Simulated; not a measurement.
# RbOH, PBEsol: a self-consistent calculation at fixed positions

Program: an electronic-structure code (development build), plane waves with its own PAW datasets. The system is an isolated atom, molecule or cluster in a periodic box.

## Input

Lengths are in Å, energies in eV and positions fractional. Keys for the starting density, mixing and convergence are left out.

```yaml
crystal:
  lattice:
    - [14.085905, 0.0, 0.0]
    - [0.0, 14.085905, 0.0]
    - [0.0, 0.0, 14.085905]
  atoms:
    - { symbol: Rb, position: [0.5, 0.5, 0.5] }
    - { symbol: O, position: [0.641498939, 0.5, 0.598162133] }
    - { symbol: H, position: [0.365391774, 0.5, 0.593381835] }
kpoints:
  mp_grid: { grid: [1, 1, 1], shift: [0.0, 0.0, 0.0] }
magnetization:
  spin_polarized: false
scf:
  occupations: { method: gaussian, width: 0.1775 }
  lower_state_search: "off"
hamiltonian:
  pseudopotentials: { kind: paw }
  xc: pbesol
basis:
  ecutwfc: 420
```

## Result

- Free energy: -3786.9140 eV per cell, -1262.3047 eV per atom (its zero depends on the PAW datasets)
- Energy extrapolated to zero smearing: -3786.7851 eV per cell
- Valence electrons: 16
- k-points at the start of the run: 1
- Spin: not polarised

Electrons near each atom are the smooth valence density's integral over a sphere (radii in Å: Rb 1.40, O 0.95, H 0.66). The spheres may overlap, only waves up to 11 Å⁻¹ are summed, and the values aren't ionic charges.

| Atom | Electrons |
|---|---|
| Rb 1 | 7.49 |
| O 2 | 5.24 |
| H 3 | 0.50 |

Long-wave Fourier components of the smooth valence density, as its integral over the cell times exp(-iG·r), in electrons:

| h k l | d, Å | Re | Im |
|---|---|---|---|
| 0 0 1 | 14.086 | -14.2 | 4.35 |
| 0 1 0 | 14.086 | -15.6 | 0.00 |
| 1 0 0 | 14.086 | -12.8 | 4.04 |
| 0 1 1 | 9.960 | 13.8 | -4.25 |
| 0 1 -1 | 9.960 | 13.8 | 4.25 |
| 1 0 1 | 9.960 | 9.26 | -5.92 |
| 1 0 -1 | 9.960 | 13.9 | -0.52 |
| 1 1 0 | 9.960 | 12.4 | -3.96 |
| 1 -1 0 | 9.960 | 12.4 | -3.96 |
| 1 1 1 | 8.133 | -8.98 | 5.80 |
| 1 1 -1 | 8.133 | -13.5 | 0.53 |
| 1 -1 1 | 8.133 | -8.98 | 5.80 |
| 1 -1 -1 | 8.133 | -13.5 | 0.53 |
| 0 0 2 | 7.043 | 9.70 | -6.66 |

This state isn't known to be the ground state.
